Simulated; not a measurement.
# TePu, r2SCAN: a self-consistent calculation at fixed positions

Program: an electronic-structure code (development build), plane waves with its own PAW datasets. The cell matches entry 1537643 of the Crystallography Open Database, at 1.001 times its volume per atom.

## Input

Lengths are in Å, energies in eV and positions fractional. Keys for the starting density, mixing and convergence are left out.

```yaml
crystal:
  lattice:
    - [0.0, 3.076108, 3.076108]
    - [3.076108, 0.0, 3.076108]
    - [3.076108, 3.076108, 0.0]
  atoms:
    - { symbol: Te, position: [0.5, 0.5, 0.5] }
    - { symbol: Pu, position: [0.0, 0.0, 0.0] }
kpoints:
  mp_grid: { grid: [5, 5, 5], shift: [0.0, 0.0, 0.0] }
magnetization:
  spin_polarized: false
scf:
  occupations: { method: fermi_dirac }
  lower_state_search: standard
hamiltonian:
  pseudopotentials: { kind: paw }
  xc: r2scan
basis:
  ecutwfc: 500
```

## Result

- Free energy: -22072.9053 eV per cell, -11036.4527 eV per atom (its zero depends on the PAW datasets)
- Energy extrapolated to zero smearing: -22072.8490 eV per cell
- Valence electrons: 32
- k-points at the start of the run: 63 (the crystal's symmetry wasn't imposed)
- Spin: not polarised

Electrons near each atom are the smooth valence density's integral over a sphere (radii in Å: Te 1.40, Pu 1.40). The spheres may overlap, only waves up to 11 Å⁻¹ are summed, and the values aren't ionic charges.

| Atom | Electrons |
|---|---|
| Te 1 | 14.35 |
| Pu 2 | 13.26 |

Long-wave Fourier components of the smooth valence density, as the integral over the cell of the density times exp(-iG·r), in electrons:

| h k l | d, Å | Re | Im |
|---|---|---|---|
| 0 0 1 | 3.552 | -1.76 | 0.00 |
| 0 1 0 | 3.552 | -1.76 | 0.00 |
| 1 0 0 | 3.552 | -1.76 | 0.00 |
| 1 1 1 | 3.552 | -1.76 | 0.00 |
| 0 1 1 | 3.076 | 17.3 | 0.00 |
| 1 0 1 | 3.076 | 17.3 | 0.00 |
| 1 1 0 | 3.076 | 17.3 | 0.00 |
| 0 1 -1 | 2.175 | 11.0 | 0.00 |
| 1 0 -1 | 2.175 | 11.0 | 0.00 |
| 1 1 2 | 2.175 | 11.0 | 0.00 |
| 1 2 1 | 2.175 | 11.0 | 0.00 |
| 1 -1 0 | 2.175 | 11.0 | 0.00 |
| 2 1 1 | 2.175 | 11.0 | 0.00 |
| 0 1 2 | 1.855 | -2.44 | 0.00 |

This state isn't known to be the ground state.
